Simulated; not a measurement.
# P2Fe3, r2SCAN: a self-consistent calculation at fixed positions

Program: an electronic-structure code (development build), plane waves with its own PAW datasets. The system is an isolated atom, molecule or cluster in a periodic box.

## Input

Lengths are in Å, energies in eV and positions fractional. Keys for the starting density, mixing and convergence are left out.

```yaml
crystal:
  lattice:
    - [14.087364, 0.0, 0.0]
    - [0.0, 12.803683, 0.0]
    - [0.0, 0.0, 12.802731]
  atoms:
    - { symbol: P, position: [0.5186758, 0.422846539, 0.454746869] }
    - { symbol: Fe, position: [0.628570532, 0.408668505, 0.591301102] }
    - { symbol: Fe, position: [0.504191512, 0.591331495, 0.408698898] }
    - { symbol: Fe, position: [0.371429468, 0.457902983, 0.438441121] }
    - { symbol: P, position: [0.609356929, 0.579799452, 0.538095932] }
kpoints:
  mp_grid: { grid: [1, 1, 1], shift: [0.0, 0.0, 0.0] }
magnetization:
  spin_polarized: false
scf:
  occupations: { method: fermi_dirac }
  lower_state_search: "off"
hamiltonian:
  pseudopotentials: { kind: paw }
  xc: r2scan
basis:
  ecutwfc: 500
```

## Result

- Free energy: -14960.5222 eV per cell, -2992.1044 eV per atom (its zero depends on the PAW datasets)
- Energy extrapolated to zero smearing: -14960.3102 eV per cell
- Valence electrons: 58
- k-points at the start of the run: 1
- Spin: not polarised

Electrons near each atom are the smooth valence density's integral over a sphere (radii in Å: P 1.39, Fe 1.40). The spheres may overlap, only waves up to 11 Å⁻¹ are summed, and the values aren't ionic charges.

| Atom | Electrons |
|---|---|
| P 1 | 4.64 |
| Fe 2 | 15.29 |
| Fe 3 | 15.51 |
| Fe 4 | 15.34 |
| P 5 | 4.35 |

Long-wave Fourier components of the smooth valence density, as its integral over the cell times exp(-iG·r), in electrons:

| h k l | d, Å | Re | Im |
|---|---|---|---|
| 1 0 0 | 14.087 | -46.0 | 4.07 |
| 0 1 0 | 12.804 | -49.8 | -3.90 |
| 0 0 1 | 12.803 | -49.9 | -6.11 |
| 1 1 0 | 9.475 | 41.0 | -1.37 |
| 1 -1 0 | 9.475 | 37.6 | -2.70 |
| 1 0 1 | 9.475 | 29.1 | 4.17 |
| 1 0 -1 | 9.475 | 49.8 | -9.77 |
| 0 1 1 | 9.053 | 49.1 | 9.27 |
| 0 1 -1 | 9.053 | 36.8 | -2.25 |
| 1 1 1 | 7.616 | -31.1 | -2.06 |
| 1 1 -1 | 7.616 | -38.6 | 2.72 |
| 1 -1 1 | 7.616 | -18.4 | -8.25 |
| 1 -1 -1 | 7.616 | -47.1 | 12.0 |
| 2 0 0 | 7.044 | 18.7 | -5.72 |

This state isn't known to be the ground state.
